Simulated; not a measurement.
# C3Cl4, r2SCAN: a self-consistent calculation at fixed positions

Program: an electronic-structure code (development build), plane waves with its own PAW datasets. The system is an isolated atom, molecule or cluster in a periodic box. It carries a charge of -1 e.

## Input

Lengths are in Å, energies in eV and positions fractional. Keys for the starting density, mixing and convergence are left out.

```yaml
crystal:
  lattice:
    - [13.258251, 0.0, 0.0]
    - [0.0, 12.196022, 0.0]
    - [0.0, 0.0, 13.252893]
  atoms:
    - { symbol: C, position: [0.476532691, 0.456345933, 0.524023441] }
    - { symbol: C, position: [0.419712608, 0.414407162, 0.58129849] }
    - { symbol: C, position: [0.551997341, 0.502137169, 0.457027457] }
    - { symbol: Cl, position: [0.328535545, 0.357149773, 0.671331641] }
    - { symbol: Cl, position: [0.578882258, 0.642850227, 0.493781923] }
    - { symbol: Cl, position: [0.671464455, 0.425261071, 0.456844631] }
    - { symbol: Cl, position: [0.501151737, 0.506888886, 0.328668359] }
kpoints:
  mp_grid: { grid: [1, 1, 1], shift: [0.0, 0.0, 0.0] }
magnetization:
  spin_polarized: true
scf:
  occupations: { method: fermi_dirac, width: 0.0103 }
hamiltonian:
  pseudopotentials: { kind: paw }
  xc: r2scan
total_charge: -1
basis:
  ecutwfc: 500
```

## Result

- Free energy: -5088.2525 eV per cell, -726.8932 eV per atom (its zero depends on the PAW datasets)
- Energy extrapolated to zero smearing: -5088.2525 eV per cell
- Valence electrons: 41
- k-points at the start of the run: 1
- Spin: collinear
- Total spin moment of the cell: about 1.0 μB

Electrons near each atom are the smooth valence density's integral over a sphere (radii in Å: C 1.06, Cl 1.28). The spheres may overlap, only waves up to 11 Å⁻¹ are summed, and the values aren't ionic charges. The spin moments are the program's own, from other spheres that don't overlap.

| Atom | Electrons | Spin moment, μB |
|---|---|---|
| C 1 | 4.73 | -0.01 |
| C 2 | 4.39 | 0.09 |
| C 3 | 4.20 | 0.11 |
| Cl 4 | 6.26 | 0.11 |
| Cl 5 | 6.34 | 0.03 |
| Cl 6 | 6.31 | 0.04 |
| Cl 7 | 6.32 | 0.03 |

Long-wave Fourier components of the smooth valence density, as the integral over the cell of the density times exp(-iG·r), in electrons:

| h k l | d, Å | Re | Im |
|---|---|---|---|
| 1 0 0 | 13.258 | -30.4 | 2.00 |
| 0 0 1 | 13.253 | -31.1 | -0.55 |
| 0 1 0 | 12.196 | -32.4 | -5.90 |
| 1 0 1 | 9.373 | 31.7 | -2.14 |
| 1 0 -1 | 9.373 | 15.2 | -7.91 |
| 1 1 0 | 8.976 | 19.3 | -0.91 |
| 1 -1 0 | 8.976 | 30.3 | -4.30 |
| 0 1 1 | 8.974 | 30.1 | 5.43 |
| 0 1 -1 | 8.974 | 19.4 | -0.04 |
| 1 1 1 | 7.432 | -24.8 | -4.73 |
| 1 1 -1 | 7.432 | -7.32 | 12.7 |
| 1 -1 1 | 7.432 | -24.5 | 5.73 |
| 1 -1 -1 | 7.432 | -19.3 | 3.45 |
| 2 0 0 | 6.629 | 10.7 | -3.22 |

This state isn't known to be the ground state.
